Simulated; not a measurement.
# Rh4Mg4Pr4, PBE: a self-consistent calculation at fixed positions

Program: an electronic-structure code (development build), plane waves with its own PAW datasets. The cell is strained, with displaced atoms. It was generated, and needn't be a real material.

## Input

Lengths are in Å, energies in eV and positions fractional. Keys for the starting density, mixing and convergence are left out.

```yaml
crystal:
  lattice:
    - [7.369859, 0.004046, -0.175916]
    - [0.002332, 4.235754, -0.152793]
    - [-0.211959, -0.319365, 8.819886]
  atoms:
    - { symbol: Rh, position: [0.279451, 0.224873, 0.374402] }
    - { symbol: Rh, position: [0.208128, 0.796884, 0.894679] }
    - { symbol: Rh, position: [0.748884, 0.262206, 0.136239] }
    - { symbol: Rh, position: [0.729738, 0.746003, 0.611391] }
    - { symbol: Mg, position: [0.188409, 0.232051, 0.04274] }
    - { symbol: Mg, position: [0.380643, 0.770233, 0.586752] }
    - { symbol: Mg, position: [0.665351, 0.277223, 0.470211] }
    - { symbol: Mg, position: [0.842505, 0.670728, 0.979355] }
    - { symbol: Pr, position: [0.981762, 0.242369, 0.693094] }
    - { symbol: Pr, position: [0.478317, 0.761596, 0.202449] }
    - { symbol: Pr, position: [0.497471, 0.282368, 0.780874] }
    - { symbol: Pr, position: [0.971917, 0.724233, 0.340485] }
kpoints:
  mp_grid: { grid: [3, 4, 2], shift: [0.0, 0.5, 0.5] }
magnetization:
  spin_polarized: false
scf:
  occupations: { method: fermi_dirac }
  lower_state_search: "off"
hamiltonian:
  pseudopotentials: { kind: paw }
  xc: pbe
basis:
  ecutwfc: 420
```

## Result

- Free energy: -61046.3249 eV per cell, -5087.1937 eV per atom (its zero depends on the PAW datasets)
- Energy extrapolated to zero smearing: -61045.4100 eV per cell
- Valence electrons: 160
- k-points at the start of the run: 12
- Spin: not polarised

Electrons near each atom are the smooth valence density's integral over a sphere (radii in Å: Rh 1.40, Mg 1.40, Pr 1.40). The spheres may overlap, only waves up to 11 Å⁻¹ are summed, and the values aren't ionic charges.

| Atom | Electrons |
|---|---|
| Rh 1 | 16.13 |
| Rh 2 | 16.26 |
| Rh 3 | 16.18 |
| Rh 4 | 16.41 |
| Mg 5 | 9.36 |
| Mg 6 | 9.19 |
| Mg 7 | 9.39 |
| Mg 8 | 9.12 |
| Pr 9 | 10.46 |
| Pr 10 | 10.43 |
| Pr 11 | 10.46 |
| Pr 12 | 10.40 |

Long-wave Fourier components of the smooth valence density, as its integral over the cell times exp(-iG·r), in electrons:

| h k l | d, Å | Re | Im |
|---|---|---|---|
| 0 0 1 | 8.795 | -3.93 | -0.08 |
| 1 0 0 | 7.364 | -3.97 | 3.05 |
| 1 0 -1 | 5.784 | 9.93 | -8.41 |
| 1 0 1 | 5.518 | 11.7 | -6.18 |
| 0 0 2 | 4.397 | 5.48 | -5.96 |
| 0 1 0 | 4.227 | -0.65 | -1.23 |
| 0 1 -1 | 3.922 | 14.3 | -0.69 |
| 1 0 -2 | 3.858 | -30.7 | -7.90 |
| 0 1 1 | 3.707 | -16.3 | 0.95 |
| 1 0 2 | 3.698 | 40.1 | 9.94 |
| 2 0 0 | 3.682 | -31.1 | 3.86 |
| 1 -1 0 | 3.669 | 0.06 | -15.5 |
| 1 1 0 | 3.664 | -2.04 | -10.0 |
| 1 1 -1 | 3.491 | 9.19 | -6.49 |

This state isn't known to be the ground state.
